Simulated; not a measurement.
# Br6LiRb2, r2SCAN with spin-orbit coupling: a self-consistent calculation at fixed positions

Program: an electronic-structure code (development build), plane waves with its own PAW datasets. The cell is a crystal's, with a point defect. It was generated, and needn't be a real material.

## Input

Lengths are in Å, energies in eV and positions fractional. Keys for the starting density, mixing and convergence are left out.

```yaml
crystal:
  lattice:
    - [-0.108654, 7.499228, 0.012918]
    - [7.70752, -0.108654, 0.044296]
    - [3.767697, 3.686032, -5.465528]
  atoms:
    - { symbol: Br, position: [0.248356, 0.249607, 0.500098] }
    - { symbol: Br, position: [0.737088, 0.736199, 0.516822] }
    - { symbol: Li, position: [0.493939, 0.505662, 0.991993] }
    - { symbol: Br, position: [0.248775, 0.258764, 0.995047] }
    - { symbol: Br, position: [0.257176, 0.751154, 0.010606] }
    - { symbol: Br, position: [0.733756, 0.769003, 0.004746] }
    - { symbol: Br, position: [0.746953, 0.265374, 0.98732] }
    - { symbol: Rb, position: [0.755013, 0.268859, 0.498548] }
    - { symbol: Rb, position: [0.272913, 0.751507, 0.485295] }
kpoints:
  mp_grid: { grid: [3, 3, 4], shift: [0.5, 0.0, 0.5] }
magnetization:
  noncollinear: true
  spin_orbit: true
scf:
  occupations: { method: fermi_dirac }
hamiltonian:
  pseudopotentials: { kind: paw_fr }
  xc: r2scan
basis:
  ecutwfc: 500
```

## Result

- Free energy: -23498.9159 eV per cell, -2610.9907 eV per atom (its zero depends on the PAW datasets)
- Energy extrapolated to zero smearing: -23498.6745 eV per cell
- Valence electrons: 63
- k-points at the start of the run: 18
- Spin: spinor wavefunctions, with every site's spin moment under 0.01 μB

Electrons near each atom are the smooth valence density's integral over a sphere (radii in Å: Br 1.40, Li 1.40, Rb 1.40). The spheres may overlap, only waves up to 11 Å⁻¹ are summed, and the values aren't ionic charges.

| Atom | Electrons |
|---|---|
| Br 1 | 5.92 |
| Br 2 | 5.95 |
| Li 3 | 2.65 |
| Br 4 | 5.92 |
| Br 5 | 5.93 |
| Br 6 | 5.90 |
| Br 7 | 5.93 |
| Rb 8 | 7.43 |
| Rb 9 | 7.43 |

Long-wave Fourier components of the smooth valence density, as its integral over the cell times exp(-iG·r), in electrons:

| h k l | d, Å | Re | Im |
|---|---|---|---|
| 0 1 0 | 6.343 | -3.89 | 0.11 |
| 0 1 1 | 6.274 | -0.15 | -0.15 |
| 1 0 0 | 6.203 | -4.58 | -0.07 |
| 1 0 1 | 6.182 | -3.84 | -0.24 |
| 0 0 1 | 5.494 | -0.26 | 0.09 |
| 1 -1 0 | 5.452 | -0.27 | 1.62 |
| 1 1 1 | 5.298 | -0.18 | 1.58 |
| 1 -1 1 | 3.881 | 4.57 | 1.78 |
| 1 -1 -1 | 3.859 | 4.31 | -0.32 |
| 0 2 1 | 3.852 | 4.68 | 1.65 |
| 1 1 0 | 3.834 | 4.54 | -2.63 |
| 1 1 2 | 3.794 | 4.44 | -0.35 |
| 2 0 1 | 3.748 | 4.55 | -1.47 |
| 0 1 -1 | 3.323 | -1.90 | 0.25 |

A later search on this cell and these settings reached a state 6.1 meV per atom lower, so the state above isn't the ground state.
